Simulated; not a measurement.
# SbNiSc, PBE with spin-orbit coupling: a self-consistent calculation at fixed positions

Program: an electronic-structure code (development build), plane waves with its own PAW datasets. The cell is a known structure type with other elements put in, at an estimated volume. It was generated, and needn't be a real material.

## Input

Lengths are in Å, energies in eV and positions fractional. Keys for the starting density, mixing and convergence are left out.

```yaml
crystal:
  lattice:
    - [0.0, 3.166215, 3.166215]
    - [3.166215, 0.0, 3.166215]
    - [3.166215, 3.166215, 0.0]
  atoms:
    - { symbol: Sb, position: [0.0, 0.0, 0.0] }
    - { symbol: Ni, position: [0.75, 0.75, 0.75], spin: 2, spin_axis: [0.70711, 0.70711, 0.0] }
    - { symbol: Sc, position: [0.5, 0.5, 0.5] }
kpoints:
  mp_grid: { grid: [5, 5, 5], shift: [0.0, 0.0, 0.0] }
magnetization:
  noncollinear: true
  spin_orbit: true
scf:
  occupations: { method: methfessel_paxton, width: 0.1171 }
hamiltonian:
  pseudopotentials: { kind: paw_fr }
  xc: pbe
basis:
  ecutwfc: 420
```

## Result

- Free energy: -14465.2953 eV per cell, -4821.7651 eV per atom (its zero depends on the PAW datasets)
- Energy extrapolated to zero smearing: -14465.2954 eV per cell
- Valence electrons: 44
- k-points at the start of the run: 45
- Spin: spinor wavefunctions, with every site's spin moment under 0.01 μB

Electrons near each atom are the smooth valence density's integral over a sphere (radii in Å: Sb 1.40, Ni 1.38, Sc 1.40). The spheres may overlap, only waves up to 11 Å⁻¹ are summed, and the values aren't ionic charges.

| Atom | Electrons |
|---|---|
| Sb 1 | 13.17 |
| Ni 2 | 17.65 |
| Sc 3 | 9.50 |

Long-wave Fourier components of the smooth valence density, as its integral over the cell times exp(-iG·r), in electrons:

| h k l | d, Å | Re | Im |
|---|---|---|---|
| 0 1 0 | 3.656 | 2.98 | 14.8 |
| 1 0 0 | 3.656 | 2.98 | 14.8 |
| 1 1 1 | 3.656 | 2.98 | -14.8 |
| 0 0 1 | 3.656 | 2.98 | 14.8 |
| 0 1 1 | 3.166 | 1.85 | 0.00 |
| 1 0 1 | 3.166 | 1.85 | 0.00 |
| 1 1 0 | 3.166 | 1.85 | 0.00 |
| 1 1 2 | 2.239 | 22.8 | 0.00 |
| 1 2 1 | 2.239 | 22.8 | 0.00 |
| 1 -1 0 | 2.239 | 22.8 | 0.00 |
| 2 1 1 | 2.239 | 22.8 | 0.00 |
| 0 1 -1 | 2.239 | 22.8 | 0.00 |
| 1 0 -1 | 2.239 | 22.8 | 0.00 |
| 1 2 0 | 1.909 | 1.67 | -9.97 |

This state isn't known to be the ground state.
